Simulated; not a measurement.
# Ba2PdO3, PBE with spin-orbit coupling: a self-consistent calculation at fixed positions

Program: an electronic-structure code (development build), plane waves with its own PAW datasets. The cell is strained, with displaced atoms. It was generated, and needn't be a real material.

## Input

Lengths are in Å, energies in eV and positions fractional. Keys for the starting density, mixing and convergence are left out.

```yaml
crystal:
  lattice:
    - [0.045584, -0.097585, 3.888538]
    - [-0.082606, -4.008208, 0.103787]
    - [6.358899, 2.18789, -1.916936]
  atoms:
    - { symbol: Ba, position: [0.35471, 0.370471, 0.697747] }
    - { symbol: Ba, position: [0.625082, 0.650291, 0.290804] }
    - { symbol: Pd, position: [0.004171, 0.013756, 0.005669], spin: 1, spin_axis: [0.90937, 0.31288, -0.27414] }
    - { symbol: O, position: [0.994165, 0.490202, 0.986269] }
    - { symbol: O, position: [0.149914, 0.157779, 0.311678] }
    - { symbol: O, position: [0.847993, 0.857295, 0.695488] }
kpoints:
  mp_grid: { grid: [5, 5, 3], shift: [0.5, 0.5, 0.0] }
magnetization:
  noncollinear: true
  spin_orbit: true
scf:
  occupations: { method: gaussian, width: 0.0177 }
hamiltonian:
  pseudopotentials: { kind: paw_fr }
  xc: pbe
basis:
  ecutwfc: 420
```

## Result

- Free energy: -20589.6996 eV per cell, -3431.6166 eV per atom (its zero depends on the PAW datasets)
- Energy extrapolated to zero smearing: -20589.6996 eV per cell
- Valence electrons: 56
- k-points at the start of the run: 75
- Spin: spinor wavefunctions, with every site's spin moment under 0.01 μB

Electrons near each atom are the smooth valence density's integral over a sphere (radii in Å: Ba 1.40, Pd 1.40, O 0.95). The spheres may overlap, only waves up to 11 Å⁻¹ are summed, and the values aren't ionic charges.

| Atom | Electrons |
|---|---|
| Ba 1 | 7.49 |
| Ba 2 | 7.47 |
| Pd 3 | 17.86 |
| O 4 | 5.71 |
| O 5 | 5.69 |
| O 6 | 5.66 |

Long-wave Fourier components of the smooth valence density, as its integral over the cell times exp(-iG·r), in electrons:

| h k l | d, Å | Re | Im |
|---|---|---|---|
| 0 0 1 | 6.335 | 13.3 | -0.11 |
| 0 1 -1 | 3.864 | 8.50 | -0.11 |
| 0 1 0 | 3.770 | 8.00 | -1.36 |
| 1 0 0 | 3.740 | 17.9 | -0.54 |
| 1 0 -1 | 3.687 | 18.7 | -0.10 |
| 0 0 2 | 3.167 | 3.21 | -0.24 |
| 0 1 -2 | 2.969 | 4.66 | -0.53 |
| 1 0 1 | 2.896 | 12.7 | 0.55 |
| 1 1 -1 | 2.862 | 21.8 | -1.31 |
| 0 1 1 | 2.845 | 4.02 | -1.59 |
| 1 0 -2 | 2.823 | 12.6 | -0.58 |
| 1 -1 0 | 2.718 | 20.4 | 1.91 |
| 1 1 -2 | 2.619 | 0.69 | 0.04 |
| 1 1 0 | 2.597 | 2.61 | -1.44 |

This state isn't known to be the ground state.
